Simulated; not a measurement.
# O4Na4Cu4, PBE: a self-consistent calculation at fixed positions

Program: an electronic-structure code (development build), plane waves with its own PAW datasets. The cell matches entry 1536949 of the Crystallography Open Database, at 1.021 times its volume per atom.

## Input

Lengths are in Å, energies in eV and positions fractional. Keys for the starting density, mixing and convergence are left out.

```yaml
crystal:
  lattice:
    - [0.0, 0.0, 4.698902]
    - [4.461742, -4.461742, 2.349451]
    - [4.461742, 4.461742, -2.349451]
  atoms:
    - { symbol: O, position: [0.0, 0.2917, 0.2917] }
    - { symbol: O, position: [0.2917, 0.7083, 0.2917] }
    - { symbol: O, position: [0.0, 0.7083, 0.7083] }
    - { symbol: O, position: [0.7083, 0.2917, 0.7083] }
    - { symbol: Na, position: [0.1736, 0.3264, 0.6736] }
    - { symbol: Na, position: [0.5, 0.3264, 0.3264] }
    - { symbol: Na, position: [0.8264, 0.6736, 0.3264] }
    - { symbol: Na, position: [0.5, 0.6736, 0.6736] }
    - { symbol: Cu, position: [0.1483, 0.0, 0.2966] }
    - { symbol: Cu, position: [0.1483, 0.7034, 0.0] }
    - { symbol: Cu, position: [0.8517, 1.0, 0.7034] }
    - { symbol: Cu, position: [0.8517, 0.2966, 0.0] }
kpoints:
  mp_grid: { grid: [4, 3, 3], shift: [0.5, 0.5, 0.5] }
magnetization:
  spin_polarized: false
scf:
  occupations: { method: fermi_dirac }
  lower_state_search: "off"
hamiltonian:
  pseudopotentials: { kind: paw }
  xc: pbe
basis:
  ecutwfc: 420
```

## Result

- Free energy: -34718.1087 eV per cell, -2893.1757 eV per atom (its zero depends on the PAW datasets)
- Energy extrapolated to zero smearing: -34718.1085 eV per cell
- Valence electrons: 136
- k-points at the start of the run: 12
- Spin: not polarised

Electrons near each atom are the smooth valence density's integral over a sphere (radii in Å: O 0.95, Na 1.40, Cu 1.40). The spheres may overlap, only waves up to 11 Å⁻¹ are summed, and the values aren't ionic charges.

| Atom | Electrons |
|---|---|
| O 1 | 5.66 |
| O 2 | 5.66 |
| O 3 | 5.66 |
| O 4 | 5.66 |
| Na 5 | 8.40 |
| Na 6 | 8.40 |
| Na 7 | 8.40 |
| Na 8 | 8.40 |
| Cu 9 | 19.09 |
| Cu 10 | 19.09 |
| Cu 11 | 19.09 |
| Cu 12 | 19.09 |

Long-wave Fourier components of the smooth valence density, as the integral over the cell of the density times exp(-iG·r), in electrons:

| h k l | d, Å | Re | Im |
|---|---|---|---|
| 0 0 1 | 6.310 | 4.11 | 0.00 |
| 0 1 0 | 6.310 | 4.11 | 0.00 |
| 0 1 1 | 4.462 | -11.3 | 0.00 |
| 0 1 -1 | 4.462 | -11.3 | 0.00 |
| 1 0 0 | 4.158 | 38.8 | 0.00 |
| 1 0 -1 | 4.158 | 38.8 | 0.00 |
| 1 1 0 | 4.158 | 38.8 | 0.00 |
| 1 1 -1 | 4.158 | 38.8 | 0.00 |
| 0 0 2 | 3.155 | -26.6 | 0.00 |
| 0 2 0 | 3.155 | -26.6 | 0.00 |
| 1 0 1 | 3.042 | -6.36 | 0.00 |
| 1 0 -2 | 3.042 | -6.36 | 0.00 |
| 1 1 1 | 3.042 | -6.36 | 0.00 |
| 1 1 -2 | 3.042 | -6.36 | 0.00 |

This state isn't known to be the ground state.
